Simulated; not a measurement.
# Ta5Sb4, PBEsol: a self-consistent calculation at fixed positions

Program: an electronic-structure code (development build), plane waves with its own PAW datasets. The cell matches entry 2008329 of the Crystallography Open Database, at 0.974 times its volume per atom.

## Input

Lengths are in Å, energies in eV and positions fractional. Keys for the starting density, mixing and convergence are left out.

```yaml
crystal:
  lattice:
    - [-5.07259929, 5.07259929, 1.75558907]
    - [5.07259929, -5.07259929, 1.75558907]
    - [5.07259929, 5.07259929, -1.75558907]
  atoms:
    - { symbol: Ta, position: [0.0, 0.0, 0.0] }
    - { symbol: Ta, position: [0.31212, 0.37078, 0.6829] }
    - { symbol: Ta, position: [0.37078, 0.68788, 0.05866] }
    - { symbol: Ta, position: [0.68788, 0.62922, 0.3171] }
    - { symbol: Ta, position: [0.62922, 0.31212, 0.94134] }
    - { symbol: Sb, position: [0.05161, 0.29588, 0.34749] }
    - { symbol: Sb, position: [0.29588, 0.94839, 0.24427] }
    - { symbol: Sb, position: [0.94839, 0.70412, 0.65251] }
    - { symbol: Sb, position: [0.70412, 0.05161, 0.75573] }
kpoints:
  mp_grid: { grid: [5, 5, 3], shift: [0.0, 0.0, 0.0] }
magnetization:
  spin_polarized: false
scf:
  occupations: { method: fermi_dirac, width: 0.0144 }
  lower_state_search: "off"
hamiltonian:
  pseudopotentials: { kind: paw }
  xc: pbesol
basis:
  ecutwfc: 420
```

## Result

- Free energy: -74666.6731 eV per cell, -8296.2970 eV per atom (its zero depends on the PAW datasets)
- Energy extrapolated to zero smearing: -74666.6718 eV per cell
- Valence electrons: 125
- k-points at the start of the run: 38
- Spin: not polarised

Electrons near each atom are the smooth valence density's integral over a sphere (radii in Å: Ta 1.40, Sb 1.40). The spheres may overlap, only waves up to 11 Å⁻¹ are summed, and the values aren't ionic charges.

| Atom | Electrons |
|---|---|
| Ta 1 | 11.36 |
| Ta 2 | 11.34 |
| Ta 3 | 11.34 |
| Ta 4 | 11.34 |
| Ta 5 | 11.34 |
| Sb 6 | 13.42 |
| Sb 7 | 13.42 |
| Sb 8 | 13.42 |
| Sb 9 | 13.42 |

Long-wave Fourier components of the smooth valence density, as its integral over the cell times exp(-iG·r), in electrons:

| h k l | d, Å | Re | Im |
|---|---|---|---|
| 0 0 1 | 7.174 | 8.87 | 0.00 |
| 1 -1 0 | 7.174 | 8.88 | 0.00 |
| 1 -1 1 | 5.073 | -6.26 | 0.00 |
| 1 -1 -1 | 5.073 | -6.26 | 0.00 |
| 0 0 2 | 3.587 | -18.0 | 0.00 |
| 2 -2 0 | 3.587 | -17.9 | 0.00 |
| 0 1 0 | 3.318 | 4.34 | 0.00 |
| 0 1 -1 | 3.318 | 4.33 | 0.00 |
| 1 0 0 | 3.318 | 4.34 | 0.00 |
| 1 0 -1 | 3.318 | 4.34 | 0.00 |
| 1 -1 2 | 3.208 | -1.61 | 0.00 |
| 1 -1 -2 | 3.208 | 10.8 | 0.00 |
| 2 -2 1 | 3.208 | 10.8 | 0.00 |
| 2 -2 -1 | 3.208 | -1.60 | 0.00 |

This state isn't known to be the ground state.
